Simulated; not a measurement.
# Cu2Sc2O4, PBEsol: a self-consistent calculation at fixed positions

Program: an electronic-structure code (development build), plane waves with its own PAW datasets. The cell matches entry 4000158 of the Crystallography Open Database, at 0.979 times its volume per atom.

## Input

Lengths are in Å, energies in eV and positions fractional. Keys for the starting density, mixing and convergence are left out.

```yaml
crystal:
  lattice:
    - [3.19299749, 0.0, 0.0]
    - [-1.59654838, 2.76530539, 0.0]
    - [0.0, 0.0, 11.32569969]
  atoms:
    - { symbol: Cu, position: [0.3333, 0.6667, 0.25] }
    - { symbol: Cu, position: [0.6666, 0.3333, 0.75] }
    - { symbol: Sc, position: [0.0, 0.0, 0.0] }
    - { symbol: Sc, position: [0.0, 0.0, 0.5] }
    - { symbol: O, position: [0.3333, 0.6667, 0.08943] }
    - { symbol: O, position: [0.6666, 0.3333, 0.58943] }
    - { symbol: O, position: [0.3333, 0.6667, 0.41057] }
    - { symbol: O, position: [0.6667, 0.3334, 0.91057] }
kpoints:
  mp_grid: { grid: [6, 6, 2], shift: [0.0, 0.0, 0.5] }
magnetization:
  spin_polarized: false
scf:
  occupations: { method: gaussian, width: 0.0282 }
  lower_state_search: "off"
hamiltonian:
  pseudopotentials: { kind: paw }
  xc: pbesol
basis:
  ecutwfc: 420
```

## Result

- Free energy: -19652.7303 eV per cell, -2456.5913 eV per atom (its zero depends on the PAW datasets)
- Energy extrapolated to zero smearing: -19652.7303 eV per cell
- Valence electrons: 84
- k-points at the start of the run: 36
- Spin: not polarised

Electrons near each atom are the smooth valence density's integral over a sphere (radii in Å: Cu 1.40, Sc 1.40, O 0.95). The spheres may overlap, only waves up to 11 Å⁻¹ are summed, and the values aren't ionic charges.

| Atom | Electrons |
|---|---|
| Cu 1 | 19.08 |
| Cu 2 | 19.08 |
| Sc 3 | 10.08 |
| Sc 4 | 10.08 |
| O 5 | 5.77 |
| O 6 | 5.77 |
| O 7 | 5.77 |
| O 8 | 5.77 |

Long-wave Fourier components of the smooth valence density, as its integral over the cell times exp(-iG·r), in electrons:

| h k l | d, Å | Re | Im |
|---|---|---|---|
| 0 0 2 | 5.663 | -7.11 | 0.00 |
| 0 0 4 | 2.831 | 29.7 | 0.00 |
| 0 1 0 | 2.765 | -10.8 | 0.00 |
| 1 -1 0 | 2.765 | -10.8 | -0.01 |
| 1 0 0 | 2.765 | -10.8 | -0.01 |
| 0 1 1 | 2.686 | 31.5 | 0.00 |
| 0 1 -1 | 2.686 | -31.5 | 0.00 |
| 1 -1 1 | 2.686 | 31.5 | 0.01 |
| 1 -1 -1 | 2.686 | -31.5 | -0.01 |
| 1 0 1 | 2.686 | -31.5 | -0.01 |
| 1 0 -1 | 2.686 | 31.5 | 0.01 |
| 0 1 2 | 2.485 | 20.4 | 0.00 |
| 0 1 -2 | 2.485 | 20.4 | 0.00 |
| 1 -1 2 | 2.485 | 20.4 | 0.00 |

This state isn't known to be the ground state.
